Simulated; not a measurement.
# F8S8Hg12, r2SCAN: a self-consistent calculation at fixed positions

Program: an electronic-structure code (development build), plane waves with its own PAW datasets. The cell is strained, with displaced atoms. It was generated, and needn't be a real material.

## Input

Lengths are in Å, energies in eV and positions fractional. Keys for the starting density, mixing and convergence are left out.

```yaml
crystal:
  lattice:
    - [-0.005909, 8.1558, 8.165882]
    - [4.067259, -4.052666, 4.054753]
    - [4.087792, 4.059978, -4.067973]
  atoms:
    - { symbol: F, position: [0.063377, 0.062799, 0.053453] }
    - { symbol: F, position: [0.525618, 0.523008, 0.498374] }
    - { symbol: F, position: [0.267672, 0.721209, 0.185344] }
    - { symbol: F, position: [0.721998, 0.232928, 0.693602] }
    - { symbol: F, position: [0.238874, 0.30205, 0.758815] }
    - { symbol: F, position: [0.717994, 0.819685, 0.260852] }
    - { symbol: F, position: [0.002748, 0.418578, 0.514519] }
    - { symbol: F, position: [0.505092, 0.903908, 0.950366] }
    - { symbol: S, position: [0.274512, 0.251426, 0.219242] }
    - { symbol: S, position: [0.774533, 0.824202, 0.804772] }
    - { symbol: S, position: [0.234015, 0.787289, 0.703777] }
    - { symbol: S, position: [0.756715, 0.252106, 0.147475] }
    - { symbol: S, position: [0.447696, 0.026178, 0.553663] }
    - { symbol: S, position: [0.968892, 0.463677, 0.032802] }
    - { symbol: S, position: [0.00247, 0.914319, 0.505911] }
    - { symbol: S, position: [0.5104, 0.354918, 0.977536] }
    - { symbol: Hg, position: [0.13644, 0.463777, 0.257261] }
    - { symbol: Hg, position: [0.624008, 0.899026, 0.712319] }
    - { symbol: Hg, position: [0.374831, 0.612705, 0.800636] }
    - { symbol: Hg, position: [0.867247, 0.070274, 0.317896] }
    - { symbol: Hg, position: [0.142861, 0.118787, 0.428265] }
    - { symbol: Hg, position: [0.670717, 0.593318, 0.886848] }
    - { symbol: Hg, position: [0.086114, 0.607051, 0.8157] }
    - { symbol: Hg, position: [0.57806, 0.13574, 0.298906] }
    - { symbol: Hg, position: [0.305407, 0.992585, 0.965822] }
    - { symbol: Hg, position: [0.806315, 0.506646, 0.464906] }
    - { symbol: Hg, position: [0.434173, 0.683866, 0.268273] }
    - { symbol: Hg, position: [0.948321, 0.20796, 0.833193] }
kpoints:
  mp_grid: { grid: [2, 3, 3], shift: [0.5, 0.0, 0.0] }
magnetization:
  spin_polarized: false
scf:
  occupations: { method: methfessel_paxton, width: 0.018 }
  lower_state_search: "off"
hamiltonian:
  pseudopotentials: { kind: paw }
  xc: r2scan
basis:
  ecutwfc: 500
```

## Result

- Free energy: -179647.5867 eV per cell, -6415.9852 eV per atom (its zero depends on the PAW datasets)
- Energy extrapolated to zero smearing: -179647.5867 eV per cell
- Valence electrons: 344
- k-points at the start of the run: 9
- Spin: not polarised

Electrons near each atom are the smooth valence density's integral over a sphere (radii in Å: F 0.96, S 1.32, Hg 1.40). The spheres may overlap, only waves up to 11 Å⁻¹ are summed, and the values aren't ionic charges.

| Atom | Electrons |
|---|---|
| F 1 | 6.68 |
| F 2 | 6.64 |
| F 3 | 6.72 |
| F 4 | 6.65 |
| F 5 | 6.64 |
| F 6 | 6.66 |
| F 7 | 6.70 |
| F 8 | 6.73 |
| S 9 | 5.90 |
| S 10 | 5.99 |
| S 11 | 5.79 |
| S 12 | 5.31 |
| S 13 | 5.16 |
| S 14 | 6.24 |
| S 15 | 5.33 |
| S 16 | 5.08 |
| Hg 17 | 18.72 |
| Hg 18 | 19.00 |
| Hg 19 | 18.58 |
| Hg 20 | 18.55 |
| Hg 21 | 18.57 |
| Hg 22 | 18.60 |
| Hg 23 | 18.55 |
| Hg 24 | 18.38 |
| Hg 25 | 19.12 |
| Hg 26 | 18.47 |
| Hg 27 | 18.55 |
| Hg 28 | 19.05 |

Long-wave Fourier components of the smooth valence density, as its integral over the cell times exp(-iG·r), in electrons:

| h k l | d, Å | Re | Im |
|---|---|---|---|
| 1 0 0 | 11.541 | -1.16 | -3.10 |
| 0 0 1 | 6.660 | 3.24 | 3.62 |
| 0 1 0 | 6.637 | -2.89 | 1.00 |
| 1 0 -1 | 5.772 | -7.77 | -19.9 |
| 2 0 0 | 5.771 | -2.49 | -21.1 |
| 1 0 1 | 5.764 | -19.9 | -26.4 |
| 1 -1 0 | 5.754 | -19.4 | 54.9 |
| 1 1 0 | 5.753 | -1.13 | -41.2 |
| 0 1 -1 | 5.740 | 27.2 | 32.5 |
| 1 1 -1 | 5.142 | -9.44 | 1.36 |
| 1 -1 1 | 5.137 | -6.25 | -0.67 |
| 2 0 -1 | 4.364 | -8.23 | 7.44 |
| 2 0 1 | 4.358 | 3.12 | 6.52 |
| 2 -1 0 | 4.355 | 6.27 | 10.3 |

This state isn't known to be the ground state.
